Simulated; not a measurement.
# F6CoSi3H8Na2, PBE: a self-consistent calculation at fixed positions

Program: an electronic-structure code (development build), plane waves with its own PAW datasets. The cell is a stack of two films. It was generated, and needn't be a real material.

## Input

Lengths are in Å, energies in eV and positions fractional. Keys for the starting density, mixing and convergence are left out.

```yaml
crystal:
  lattice:
    - [7.584808, -0.054278, 0.017744]
    - [0.736476, -4.857741, 0.12742]
    - [0.016098, -0.181489, 7.258467]
  atoms:
    - { symbol: F, position: [0.761635, 0.016745, 0.293867] }
    - { symbol: F, position: [0.449005, 0.059752, 0.228498] }
    - { symbol: F, position: [0.153936, 0.022827, 0.291913] }
    - { symbol: F, position: [0.055645, 0.589879, 0.18429] }
    - { symbol: F, position: [0.371286, 0.549823, 0.253886] }
    - { symbol: F, position: [0.66308, 0.595146, 0.194176] }
    - { symbol: Co, position: [0.907995, 0.310481, 0.241441] }
    - { symbol: Si, position: [0.642626, 0.926902, 0.066241] }
    - { symbol: H, position: [0.914246, 0.752856, 0.739135] }
    - { symbol: H, position: [0.41347, 0.328455, 0.54533] }
    - { symbol: H, position: [0.410781, 0.737351, 0.76082] }
    - { symbol: H, position: [0.913563, 0.355733, 0.52738] }
    - { symbol: H, position: [0.728043, 0.829855, 0.469931] }
    - { symbol: H, position: [0.229975, 0.259458, 0.817069] }
    - { symbol: H, position: [0.586117, 0.261612, 0.82115] }
    - { symbol: H, position: [0.089137, 0.823035, 0.470177] }
    - { symbol: Na, position: [0.912801, 0.221043, 0.844872] }
    - { symbol: Na, position: [0.414095, 0.871901, 0.445344] }
    - { symbol: Si, position: [0.914468, 0.690189, 0.553207] }
    - { symbol: Si, position: [0.412689, 0.396378, 0.73563] }
kpoints:
  mp_grid: { grid: [3, 4, 3], shift: [0.5, 0.5, 0.5] }
magnetization:
  spin_polarized: false
scf:
  occupations: { method: fermi_dirac }
  lower_state_search: "off"
hamiltonian:
  pseudopotentials: { kind: paw }
  xc: pbe
basis:
  ecutwfc: 420
```

## Result

- Free energy: -14977.4534 eV per cell, -748.8727 eV per atom (its zero depends on the PAW datasets)
- Energy extrapolated to zero smearing: -14977.3005 eV per cell
- Valence electrons: 97
- k-points at the start of the run: 18
- Spin: not polarised

Electrons near each atom are the smooth valence density's integral over a sphere (radii in Å: F 0.96, Co 1.39, Si 1.40, H 0.66, Na 1.40). The spheres may overlap, only waves up to 11 Å⁻¹ are summed, and the values aren't ionic charges.

| Atom | Electrons |
|---|---|
| F 1 | 6.72 |
| F 2 | 6.71 |
| F 3 | 6.60 |
| F 4 | 6.59 |
| F 5 | 6.57 |
| F 6 | 6.70 |
| Co 7 | 16.40 |
| Si 8 | 3.49 |
| H 9 | 0.79 |
| H 10 | 0.74 |
| H 11 | 0.63 |
| H 12 | 0.65 |
| H 13 | 0.68 |
| H 14 | 0.61 |
| H 15 | 0.73 |
| H 16 | 0.60 |
| Na 17 | 8.19 |
| Na 18 | 8.84 |
| Si 19 | 3.79 |
| Si 20 | 3.67 |

Long-wave Fourier components of the smooth valence density, as its integral over the cell times exp(-iG·r), in electrons:

| h k l | d, Å | Re | Im |
|---|---|---|---|
| 1 0 0 | 7.491 | 7.47 | 8.44 |
| 0 0 1 | 7.251 | -3.43 | -44.7 |
| 1 0 -1 | 5.219 | 3.30 | 9.10 |
| 1 0 1 | 5.202 | 8.71 | 4.79 |
| 0 1 0 | 4.848 | 1.87 | -8.71 |
| 1 1 0 | 4.397 | 1.96 | -18.7 |
| 0 1 1 | 4.128 | -7.73 | -9.14 |
| 0 1 -1 | 3.939 | -8.40 | -8.60 |
| 1 1 1 | 3.836 | -10.4 | 4.44 |
| 1 -1 0 | 3.807 | -16.7 | 14.6 |
| 2 0 0 | 3.745 | 12.3 | 23.5 |
| 1 1 -1 | 3.688 | 12.1 | -1.13 |
| 0 0 2 | 3.626 | -40.0 | 4.84 |
| 1 -1 -1 | 3.430 | -2.90 | -8.78 |

This state isn't known to be the ground state.
